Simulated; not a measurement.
# Cl8Tl2PtHg2, r2SCAN: a self-consistent calculation at fixed positions

Program: an electronic-structure code (development build), plane waves with its own PAW datasets. The cell is a slab in vacuum. It was generated, and needn't be a real material.

## Input

Lengths are in Å, energies in eV and positions fractional. Keys for the starting density, mixing and convergence are left out.

```yaml
crystal:
  lattice:
    - [6.386221, 0.0, 0.0]
    - [2.314106, -9.433006, 0.0]
    - [0.0, 0.0, 21.09145062]
  atoms:
    - { symbol: Cl, position: [0.207522, 0.762757, 0.54798958] }
    - { symbol: Cl, position: [0.404736, 0.41688, 0.59199485] }
    - { symbol: Tl, position: [0.482679, 0.841467, 0.41462842] }
    - { symbol: Tl, position: [0.743684, 0.21133, 0.46708621] }
    - { symbol: Pt, position: [0.320164, 0.097661, 0.56510524] }
    - { symbol: Cl, position: [0.378597, 0.526905, 0.40300689] }
    - { symbol: Cl, position: [0.829547, 0.565174, 0.47296706] }
    - { symbol: Hg, position: [0.496828, 0.731895, 0.59699311] }
    - { symbol: Hg, position: [0.090635, 0.480644, 0.52816488] }
    - { symbol: Cl, position: [0.938907, 0.882261, 0.40786569] }
    - { symbol: Cl, position: [0.993177, 0.224671, 0.59301126] }
    - { symbol: Cl, position: [0.278792, 0.169137, 0.46387848] }
    - { symbol: Cl, position: [0.619159, 0.952386, 0.54211014] }
kpoints:
  mp_grid: { grid: [3, 2, 1], shift: [0.5, 0.5, 0.0] }
magnetization:
  spin_polarized: false
scf:
  occupations: { method: fermi_dirac, width: 0.0515 }
  lower_state_search: "off"
hamiltonian:
  pseudopotentials: { kind: paw }
  xc: r2scan
efield:
  axis: 3
  dipole_correction: true
  amplitude: 0.053
basis:
  ecutwfc: 500
```

## Result

- Free energy: -71781.8860 eV per cell, -5521.6835 eV per atom (its zero depends on the PAW datasets)
- Energy extrapolated to zero smearing: -71781.8495 eV per cell
- Valence electrons: 140
- k-points at the start of the run: 3
- Spin: not polarised

Electrons near each atom are the smooth valence density's integral over a sphere (radii in Å: Cl 1.28, Tl 1.40, Pt 1.40, Hg 1.40). The spheres may overlap, only waves up to 11 Å⁻¹ are summed, and the values aren't ionic charges.

| Atom | Electrons |
|---|---|
| Cl 1 | 6.43 |
| Cl 2 | 6.21 |
| Tl 3 | 11.10 |
| Tl 4 | 11.10 |
| Pt 5 | 17.20 |
| Cl 6 | 6.10 |
| Cl 7 | 6.50 |
| Hg 8 | 18.70 |
| Hg 9 | 18.85 |
| Cl 10 | 6.11 |
| Cl 11 | 6.30 |
| Cl 12 | 6.24 |
| Cl 13 | 6.40 |

Long-wave Fourier components of the smooth valence density, as its integral over the cell times exp(-iG·r), in electrons:

| h k l | d, Å | Re | Im |
|---|---|---|---|
| 0 0 1 | 21.091 | -125 | 13.5 |
| 0 0 2 | 10.546 | 86.8 | -23.1 |
| 0 1 0 | 9.433 | -0.17 | 6.24 |
| 0 1 1 | 8.611 | 2.26 | -5.21 |
| 0 1 -1 | 8.611 | -0.96 | -0.81 |
| 0 1 2 | 7.031 | -4.43 | -1.61 |
| 0 1 -2 | 7.031 | 0.06 | -8.57 |
| 0 0 3 | 7.030 | -38.7 | 26.3 |
| 1 0 0 | 6.202 | -19.2 | -21.9 |
| 1 0 1 | 5.950 | 24.2 | 13.9 |
| 1 0 -1 | 5.950 | 4.59 | 24.6 |
| 1 1 0 | 5.863 | -19.3 | -17.0 |
| 1 1 1 | 5.649 | 30.0 | 7.38 |
| 1 1 -1 | 5.649 | 9.29 | 19.8 |

This state isn't known to be the ground state.
